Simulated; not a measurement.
# MoSb, r2SCAN: a self-consistent calculation at fixed positions

Program: an electronic-structure code (development build), plane waves with its own PAW datasets. The cell is a known structure type with other elements put in, then strained and with its atoms displaced. It was generated, and needn't be a real material.

## Input

Lengths are in Å, energies in eV and positions fractional. Keys for the starting density, mixing and convergence are left out.

```yaml
crystal:
  lattice:
    - [-0.025596, 2.871453, 2.948778]
    - [2.838052, -0.046836, 2.970018]
    - [2.683923, 2.738565, 0.107293]
  atoms:
    - { symbol: Mo, position: [0.008713, 0.015859, 0.988075] }
    - { symbol: Sb, position: [0.49685, 0.499149, 0.498358] }
kpoints:
  mp_grid: { grid: [5, 5, 6], shift: [0.0, 0.0, 0.0] }
magnetization:
  spin_polarized: false
scf:
  occupations: { method: tetrahedron }
  lower_state_search: "off"
hamiltonian:
  pseudopotentials: { kind: paw }
  xc: r2scan
basis:
  ecutwfc: 500
```

## Result

- Free energy: -11464.9315 eV per cell, -5732.4658 eV per atom (its zero depends on the PAW datasets)
- Valence electrons: 29
- k-points at the start of the run: 76
- Spin: not polarised

Electrons near each atom are the smooth valence density's integral over a sphere (radii in Å: Mo 1.40, Sb 1.40). The spheres may overlap, only waves up to 11 Å⁻¹ are summed, and the values aren't ionic charges.

| Atom | Electrons |
|---|---|
| Mo 1 | 12.47 |
| Sb 2 | 13.27 |

Long-wave Fourier components of the smooth valence density, as its integral over the cell times exp(-iG·r), in electrons:

| h k l | d, Å | Re | Im |
|---|---|---|---|
| 0 1 0 | 3.360 | -1.16 | -0.93 |
| 1 0 0 | 3.325 | -1.14 | -0.67 |
| 1 1 1 | 3.279 | -1.15 | -1.03 |
| 0 0 1 | 3.120 | -1.16 | 0.52 |
| 1 1 0 | 2.902 | 15.9 | -0.94 |
| 1 0 1 | 2.823 | 15.6 | 0.40 |
| 0 1 1 | 2.767 | 15.2 | -0.05 |
| 2 1 1 | 2.057 | 10.6 | -0.28 |
| 1 2 1 | 2.051 | 10.5 | -0.57 |
| 1 -1 0 | 2.044 | 10.5 | 0.29 |
| 0 1 -1 | 1.992 | 10.1 | -0.79 |
| 1 0 -1 | 1.958 | 9.88 | -0.49 |
| 1 1 2 | 1.915 | 9.57 | 0.23 |
| 2 2 1 | 1.766 | -1.62 | -1.08 |

This state isn't known to be the ground state.
